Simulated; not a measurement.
# Mn4Se4, r2SCAN with spin-orbit coupling: a self-consistent calculation at fixed positions

Program: an electronic-structure code (development build), plane waves with its own PAW datasets. The cell is a known structure type with other elements put in, at an estimated volume. It was generated, and needn't be a real material.

## Input

Lengths are in Å, energies in eV and positions fractional. Keys for the starting density, mixing and convergence are left out.

```yaml
crystal:
  lattice:
    - [-3.624993, 3.624993, 3.163959]
    - [3.624993, -3.624993, 3.163959]
    - [3.624993, 3.624993, -3.163959]
  atoms:
    - { symbol: Mn, position: [0.25, 0.25, 0.0], spin: 4.5, spin_axis: [0.60173, 0.60173, -0.5252] }
    - { symbol: Mn, position: [0.75, 0.75, 0.0], spin: -4.5, spin_axis: [0.60173, 0.60173, -0.5252] }
    - { symbol: Mn, position: [0.75, 0.25, 0.5], spin: 4.5, spin_axis: [0.60173, 0.60173, -0.5252] }
    - { symbol: Mn, position: [0.25, 0.75, 0.5], spin: -4.5, spin_axis: [0.60173, 0.60173, -0.5252] }
    - { symbol: Se, position: [0.679, 0.179, 0.858] }
    - { symbol: Se, position: [0.179, 0.321, 0.5] }
    - { symbol: Se, position: [0.321, 0.821, 0.142] }
    - { symbol: Se, position: [0.821, 0.679, 0.5] }
kpoints:
  mp_grid: { grid: [4, 4, 4], shift: [0.5, 0.5, 0.5] }
magnetization:
  noncollinear: true
  spin_orbit: true
scf:
  occupations: { method: fermi_dirac }
hamiltonian:
  pseudopotentials: { kind: paw_fr }
  xc: r2scan
basis:
  ecutwfc: 500
```

## Result

- Free energy: -37515.2722 eV per cell, -4689.4090 eV per atom (its zero depends on the PAW datasets)
- Energy extrapolated to zero smearing: -37515.2556 eV per cell
- Valence electrons: 124
- k-points at the start of the run: 64
- Spin: spinor wavefunctions
- Total spin moment of the cell: about (0.0, 0.0, 0.0) μB

Electrons near each atom are the smooth valence density's integral over a sphere (radii in Å: Mn 1.40, Se 1.40). The spheres may overlap, only waves up to 11 Å⁻¹ are summed, and the values aren't ionic charges. The spin moments are the program's own, under a smooth weight round each atom that overlaps its neighbours', so an atom can show some of a neighbour's spin and they needn't add up to the total.

| Atom | Electrons | Spin moment (x, y, z), μB |
|---|---|---|
| Mn 1 | 13.57 | 2.54, 2.54, -2.22 |
| Mn 2 | 13.57 | -2.54, -2.54, 2.22 |
| Mn 3 | 14.34 | 2.29, 2.29, -2.00 |
| Mn 4 | 14.34 | -2.29, -2.29, 2.00 |
| Se 5 | 15.17 | 0.00, 0.00, 0.00 |
| Se 6 | 15.17 | 0.00, 0.00, 0.00 |
| Se 7 | 15.17 | 0.00, 0.00, 0.00 |
| Se 8 | 15.17 | 0.00, 0.00, 0.00 |

Long-wave Fourier components of the smooth valence density, as its integral over the cell times exp(-iG·r), in electrons:

| h k l | d, Å | Re | Im |
|---|---|---|---|
| 0 0 1 | 5.127 | -10.6 | 0.00 |
| 1 -1 0 | 5.127 | -10.6 | 0.00 |
| 1 -1 1 | 3.625 | 14.8 | 0.00 |
| 1 -1 -1 | 3.625 | 14.8 | 0.00 |
| 1 1 -1 | 3.164 | 2.86 | 0.00 |
| 2 -1 -1 | 2.886 | -29.9 | 0.00 |
| 0 1 1 | 2.886 | 29.9 | 0.00 |
| 0 1 -2 | 2.886 | -29.9 | 0.00 |
| 1 0 1 | 2.886 | -29.9 | 0.00 |
| 1 0 -2 | 2.886 | 29.9 | 0.00 |
| 1 -2 0 | 2.886 | -29.9 | 0.00 |
| 1 -2 1 | 2.886 | 29.9 | 0.00 |
| 2 -1 0 | 2.886 | 29.9 | 0.00 |
| 0 2 -1 | 2.692 | -7.43 | 0.00 |

This state isn't known to be the ground state.
